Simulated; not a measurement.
# GeBa3Se7, r2SCAN: a self-consistent calculation at fixed positions

Program: an electronic-structure code (development build), plane waves with its own PAW datasets. The cell is a known structure type with other elements put in, then strained and with its atoms displaced. It was generated, and needn't be a real material.

## Input

Lengths are in Å, energies in eV and positions fractional. Keys for the starting density, mixing and convergence are left out.

```yaml
crystal:
  lattice:
    - [0.002854, 6.073707, -0.052159]
    - [6.109258, -3.076592, 4.922352]
    - [6.0673, 3.082714, -4.863783]
  atoms:
    - { symbol: Ge, position: [0.975186, 0.989725, 0.011258] }
    - { symbol: Ba, position: [0.363691, 0.60067, 0.869821] }
    - { symbol: Ba, position: [0.413807, 0.188664, 0.349768] }
    - { symbol: Ba, position: [0.097301, 0.587682, 0.412746] }
    - { symbol: Se, position: [0.747922, 0.821368, 0.413699] }
    - { symbol: Se, position: [0.73171, 0.615403, 0.177105] }
    - { symbol: Se, position: [0.053143, 0.269309, 0.201473] }
    - { symbol: Se, position: [0.019871, 0.787515, 0.719052] }
    - { symbol: Se, position: [0.501882, 0.319681, 0.685607] }
    - { symbol: Se, position: [0.066291, 0.27785, 0.697356] }
    - { symbol: Se, position: [0.452251, 0.933318, 0.058518] }
kpoints:
  mp_grid: { grid: [4, 3, 3], shift: [0.0, 0.5, 0.0] }
magnetization:
  spin_polarized: false
scf:
  occupations: { method: fermi_dirac }
  lower_state_search: "off"
hamiltonian:
  pseudopotentials: { kind: paw }
  xc: r2scan
basis:
  ecutwfc: 500
```

## Result

- Free energy: -60554.7395 eV per cell, -5504.9763 eV per atom (its zero depends on the PAW datasets)
- Energy extrapolated to zero smearing: -60554.5812 eV per cell
- Valence electrons: 156
- k-points at the start of the run: 19
- Spin: not polarised

Electrons near each atom are the smooth valence density's integral over a sphere (radii in Å: Ge 1.40, Ba 1.40, Se 1.40). The spheres may overlap, only waves up to 11 Å⁻¹ are summed, and the values aren't ionic charges.

| Atom | Electrons |
|---|---|
| Ge 1 | 12.27 |
| Ba 2 | 7.35 |
| Ba 3 | 7.35 |
| Ba 4 | 7.35 |
| Se 5 | 14.77 |
| Se 6 | 14.84 |
| Se 7 | 14.98 |
| Se 8 | 14.88 |
| Se 9 | 14.97 |
| Se 10 | 14.92 |
| Se 11 | 14.90 |

Long-wave Fourier components of the smooth valence density, as its integral over the cell times exp(-iG·r), in electrons:

| h k l | d, Å | Re | Im |
|---|---|---|---|
| 0 1 0 | 7.638 | 4.27 | 3.25 |
| 0 0 1 | 7.568 | 5.44 | -3.98 |
| 0 1 1 | 6.088 | 25.0 | 0.32 |
| 1 0 1 | 5.437 | 16.8 | -0.97 |
| 1 -1 0 | 5.432 | 29.5 | 0.75 |
| 1 -1 1 | 5.193 | 6.72 | 7.27 |
| 1 0 0 | 5.112 | 17.9 | 1.46 |
| 0 1 -1 | 4.866 | 6.80 | 9.97 |
| 1 -2 0 | 3.959 | -19.7 | 3.34 |
| 1 0 2 | 3.943 | -16.7 | -0.05 |
| 1 1 1 | 3.926 | -15.2 | 4.76 |
| 1 -1 -1 | 3.904 | -16.5 | 8.39 |
| 0 2 0 | 3.819 | -30.1 | 18.1 |
| 0 0 2 | 3.784 | -21.7 | -23.4 |

This state isn't known to be the ground state.
